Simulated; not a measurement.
# LuSb, PBE: a self-consistent calculation at fixed positions

Program: an electronic-structure code (development build), plane waves with its own PAW datasets. The cell is a known structure type with other elements put in, at an estimated volume. It was generated, and needn't be a real material.

## Input

Lengths are in Å, energies in eV and positions fractional. Keys for the starting density, mixing and convergence are left out.

```yaml
crystal:
  lattice:
    - [0.0, 3.018092, 3.018092]
    - [3.018092, 0.0, 3.018092]
    - [3.018092, 3.018092, 0.0]
  atoms:
    - { symbol: Lu, position: [0.5, 0.5, 0.5] }
    - { symbol: Sb, position: [0.0, 0.0, 0.0] }
kpoints:
  mp_grid: { grid: [5, 5, 5], shift: [0.0, 0.0, 0.0] }
magnetization:
  spin_polarized: false
scf:
  occupations: { method: fermi_dirac }
  lower_state_search: "off"
hamiltonian:
  pseudopotentials: { kind: paw }
  xc: pbe
basis:
  ecutwfc: 420
```

## Result

- Free energy: -21218.8851 eV per cell, -10609.4426 eV per atom (its zero depends on the PAW datasets)
- Energy extrapolated to zero smearing: -21218.8779 eV per cell
- Valence electrons: 40
- k-points at the start of the run: 10
- Spin: not polarised

Electrons near each atom are the smooth valence density's integral over a sphere (radii in Å: Lu 1.40, Sb 1.40). The spheres may overlap, only waves up to 11 Å⁻¹ are summed, and the values aren't ionic charges.

| Atom | Electrons |
|---|---|
| Lu 1 | 22.83 |
| Sb 2 | 13.35 |

Long-wave Fourier components of the smooth valence density, as its integral over the cell times exp(-iG·r), in electrons:

| h k l | d, Å | Re | Im |
|---|---|---|---|
| 0 0 1 | 3.485 | -8.51 | 0.00 |
| 0 1 0 | 3.485 | -8.51 | 0.00 |
| 1 0 0 | 3.485 | -8.51 | 0.00 |
| 1 1 1 | 3.485 | -8.51 | 0.00 |
| 0 1 1 | 3.018 | 26.1 | 0.00 |
| 1 0 1 | 3.018 | 26.1 | 0.00 |
| 1 1 0 | 3.018 | 26.1 | 0.00 |
| 0 1 -1 | 2.134 | 19.7 | 0.00 |
| 1 0 -1 | 2.134 | 19.7 | 0.00 |
| 1 1 2 | 2.134 | 19.7 | 0.00 |
| 1 -1 0 | 2.134 | 19.7 | 0.00 |
| 1 2 1 | 2.134 | 19.7 | 0.00 |
| 2 1 1 | 2.134 | 19.7 | 0.00 |
| 0 1 2 | 1.820 | -6.22 | 0.00 |

This state isn't known to be the ground state.
